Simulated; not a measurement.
# Ba2Fe4, PBEsol +U: a self-consistent calculation at fixed positions

Program: an electronic-structure code (development build), plane waves with its own PAW datasets. The cell is a known structure type with other elements put in, at an estimated volume. It was generated, and needn't be a real material.

## Input

Lengths are in Å, energies in eV and positions fractional. Keys for the starting density, mixing and convergence are left out.

```yaml
crystal:
  lattice:
    - [4.45799232, 0.0, 0.0]
    - [0.0, 3.75180987, 0.0]
    - [-1.62684586, 0.0, 7.95710076]
  atoms:
    - { symbol: Ba, position: [0.41978, 0.25, 0.2847] }
    - { symbol: Ba, position: [0.58022, 0.75, 0.7153] }
    - { symbol: Fe, position: [0.82881, 0.25, 0.02234] }
    - { symbol: Fe, position: [0.17119, 0.75, 0.97766] }
    - { symbol: Fe, position: [0.0391, 0.25, 0.6047] }
    - { symbol: Fe, position: [0.9609, 0.75, 0.3953] }
kpoints:
  mp_grid: { grid: [4, 5, 3], shift: [0.0, 0.5, 0.0] }
magnetization:
  spin_polarized: false
scf:
  occupations: { method: gaussian, width: 0.0346 }
hamiltonian:
  pseudopotentials: { kind: paw }
  xc: pbesol
  hubbard:
    projectors: all-electron-ortho-atomic
    sites: [{ species: Fe, l: d, u_eff: 6.79 }]
basis:
  ecutwfc: 420
```

## Result

- Free energy: -29492.5607 eV per cell, -4915.4268 eV per atom (its zero depends on the PAW datasets)
- Energy extrapolated to zero smearing: -29492.5601 eV per cell
- Valence electrons: 84
- k-points at the start of the run: 31 (the crystal's symmetry wasn't imposed)
- Spin: not polarised

Electrons near each atom are the smooth valence density's integral over a sphere (radii in Å: Ba 1.40, Fe 1.40). The spheres may overlap, only waves up to 11 Å⁻¹ are summed, and the values aren't ionic charges.

| Atom | Electrons |
|---|---|
| Ba 1 | 7.50 |
| Ba 2 | 7.50 |
| Fe 3 | 15.36 |
| Fe 4 | 15.37 |
| Fe 5 | 15.52 |
| Fe 6 | 15.52 |

Eigenvalues of the Hubbard occupation matrices (for one spin):

- Fe 3 3d: 0.03 0.67 0.94 0.95 0.96
- Fe 4 3d: 0.03 0.71 0.93 0.95 0.95
- Fe 5 3d: 0.02 0.82 0.93 0.93 0.95
- Fe 6 3d: 0.02 0.82 0.93 0.93 0.95

Long-wave Fourier components of the smooth valence density, as its integral over the cell times exp(-iG·r), in electrons:

| h k l | d, Å | Re | Im |
|---|---|---|---|
| 0 0 1 | 7.957 | 2.38 | 0.00 |
| 1 0 0 | 4.368 | 29.1 | -0.01 |
| 1 0 -1 | 4.200 | -7.95 | -0.01 |
| 0 0 2 | 3.979 | 22.5 | 0.00 |
| 1 0 1 | 3.541 | -3.27 | -0.01 |
| 0 1 1 | 3.393 | 3.40 | -0.03 |
| 0 1 -1 | 3.393 | -3.33 | 0.07 |
| 1 0 -2 | 3.287 | 21.5 | 0.00 |
| 1 1 0 | 2.846 | 11.1 | -0.04 |
| 1 -1 0 | 2.846 | -11.2 | -0.06 |
| 1 1 -1 | 2.798 | 7.42 | -0.01 |
| 1 -1 -1 | 2.798 | -7.38 | -0.04 |
| 0 1 2 | 2.730 | -24.9 | -0.10 |
| 0 1 -2 | 2.730 | 24.7 | 0.10 |

This state isn't known to be the ground state.
